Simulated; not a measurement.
# Ca2H2Cl2, r2SCAN: a self-consistent calculation at fixed positions

Program: an electronic-structure code (development build), plane waves with its own PAW datasets. The cell is a known structure type with other elements put in, at an estimated volume. It was generated, and needn't be a real material.

## Input

Lengths are in Å, energies in eV and positions fractional. Keys for the starting density, mixing and convergence are left out.

```yaml
crystal:
  lattice:
    - [3.752166, 0.0, 0.0]
    - [0.0, 3.752166, 0.0]
    - [0.0, 0.0, 7.693983]
  atoms:
    - { symbol: Ca, position: [0.0, 0.5, 0.14] }
    - { symbol: Ca, position: [0.5, 0.0, 0.86] }
    - { symbol: H, position: [0.0, 0.0, 0.0] }
    - { symbol: H, position: [0.5, 0.5, 0.0] }
    - { symbol: Cl, position: [0.0, 0.5, 0.67] }
    - { symbol: Cl, position: [0.5, 0.0, 0.33] }
kpoints:
  mp_grid: { grid: [5, 5, 3], shift: [0.0, 0.0, 0.5] }
magnetization:
  spin_polarized: false
scf:
  occupations: { method: cold, width: 0.1082 }
  lower_state_search: "off"
hamiltonian:
  pseudopotentials: { kind: paw }
  xc: r2scan
basis:
  ecutwfc: 500
```

## Result

- Free energy: -5852.1085 eV per cell, -975.3514 eV per atom (its zero depends on the PAW datasets)
- Energy extrapolated to zero smearing: -5852.1085 eV per cell
- Valence electrons: 36
- k-points at the start of the run: 12
- Spin: not polarised

Electrons near each atom are the smooth valence density's integral over a sphere (radii in Å: Ca 1.40, H 0.66, Cl 1.28). The spheres may overlap, only waves up to 11 Å⁻¹ are summed, and the values aren't ionic charges.

| Atom | Electrons |
|---|---|
| Ca 1 | 8.45 |
| Ca 2 | 8.45 |
| H 3 | 0.74 |
| H 4 | 0.74 |
| Cl 5 | 6.21 |
| Cl 6 | 6.21 |

Long-wave Fourier components of the smooth valence density, as its integral over the cell times exp(-iG·r), in electrons:

| h k l | d, Å | Re | Im |
|---|---|---|---|
| 0 0 1 | 7.694 | 7.07 | 0.00 |
| 0 0 2 | 3.847 | -5.59 | 0.00 |
| 0 1 1 | 3.373 | 0.00 | 2.15 |
| 0 1 -1 | 3.373 | 0.00 | -2.15 |
| 1 0 1 | 3.373 | 0.00 | -2.15 |
| 1 0 -1 | 3.373 | 0.00 | 2.15 |
| 0 1 2 | 2.686 | 0.00 | 15.0 |
| 0 1 -2 | 2.686 | 0.00 | -15.0 |
| 1 0 2 | 2.686 | 0.00 | -15.0 |
| 1 0 -2 | 2.686 | 0.00 | 15.0 |
| 1 1 0 | 2.653 | -14.2 | 0.00 |
| 1 -1 0 | 2.653 | -14.2 | 0.00 |
| 0 0 3 | 2.565 | -1.81 | 0.00 |
| 1 1 1 | 2.508 | -2.21 | 0.00 |

This state isn't known to be the ground state.
